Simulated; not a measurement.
# FI, r2SCAN with spin-orbit coupling: a self-consistent calculation at fixed positions

Program: an electronic-structure code (development build), plane waves with its own PAW datasets. The cell is a known structure type with other elements put in, then strained and with its atoms displaced. It was generated, and needn't be a real material.

## Input

Lengths are in Å, energies in eV and positions fractional. Keys for the starting density, mixing and convergence are left out.

```yaml
crystal:
  lattice:
    - [-0.011608, 3.083923, 3.007687]
    - [2.951269, -0.010321, 3.006401]
    - [3.020051, 3.151419, -0.079104]
  atoms:
    - { symbol: F, position: [0.011393, 0.019766, 0.004436] }
    - { symbol: I, position: [0.434723, 0.562503, 0.647686] }
kpoints:
  mp_grid: { grid: [5, 5, 5], shift: [0.0, 0.5, 0.5] }
magnetization:
  noncollinear: true
  spin_orbit: true
scf:
  occupations: { method: fermi_dirac }
hamiltonian:
  pseudopotentials: { kind: paw_fr }
  xc: r2scan
basis:
  ecutwfc: 500
```

## Result

- Free energy: -8322.9307 eV per cell, -4161.4654 eV per atom (its zero depends on the PAW datasets)
- Energy extrapolated to zero smearing: -8322.8922 eV per cell
- Valence electrons: 24
- k-points at the start of the run: 63
- Spin: spinor wavefunctions, with every site's spin moment under 0.01 μB

Electrons near each atom are the smooth valence density's integral over a sphere (radii in Å: F 0.96, I 1.40). The spheres may overlap, only waves up to 11 Å⁻¹ are summed, and the values aren't ionic charges.

| Atom | Electrons |
|---|---|
| F 1 | 6.55 |
| I 2 | 14.73 |

Long-wave Fourier components of the smooth valence density, as its integral over the cell times exp(-iG·r), in electrons:

| h k l | d, Å | Re | Im |
|---|---|---|---|
| 0 0 1 | 3.607 | -0.91 | 8.98 |
| 1 0 0 | 3.505 | -4.46 | -4.93 |
| 0 1 0 | 3.499 | -4.57 | 3.61 |
| 1 1 1 | 3.485 | -1.14 | 7.54 |
| 1 0 1 | 3.122 | 14.4 | -5.61 |
| 1 1 0 | 3.045 | 15.4 | -0.89 |
| 0 1 1 | 2.990 | 8.00 | -10.7 |
| 0 1 -1 | 2.207 | 10.5 | 3.27 |
| 1 1 2 | 2.179 | 2.25 | -8.06 |
| 1 0 -1 | 2.162 | 5.95 | 6.83 |
| 2 1 1 | 2.153 | 10.2 | -4.60 |
| 1 -1 0 | 2.140 | 9.27 | 5.38 |
| 1 2 1 | 2.106 | 5.81 | -8.20 |
| 1 0 2 | 1.898 | 2.89 | 5.47 |

A later search on this cell and these settings reached a state 34 meV per atom lower, so the state above isn't the ground state.
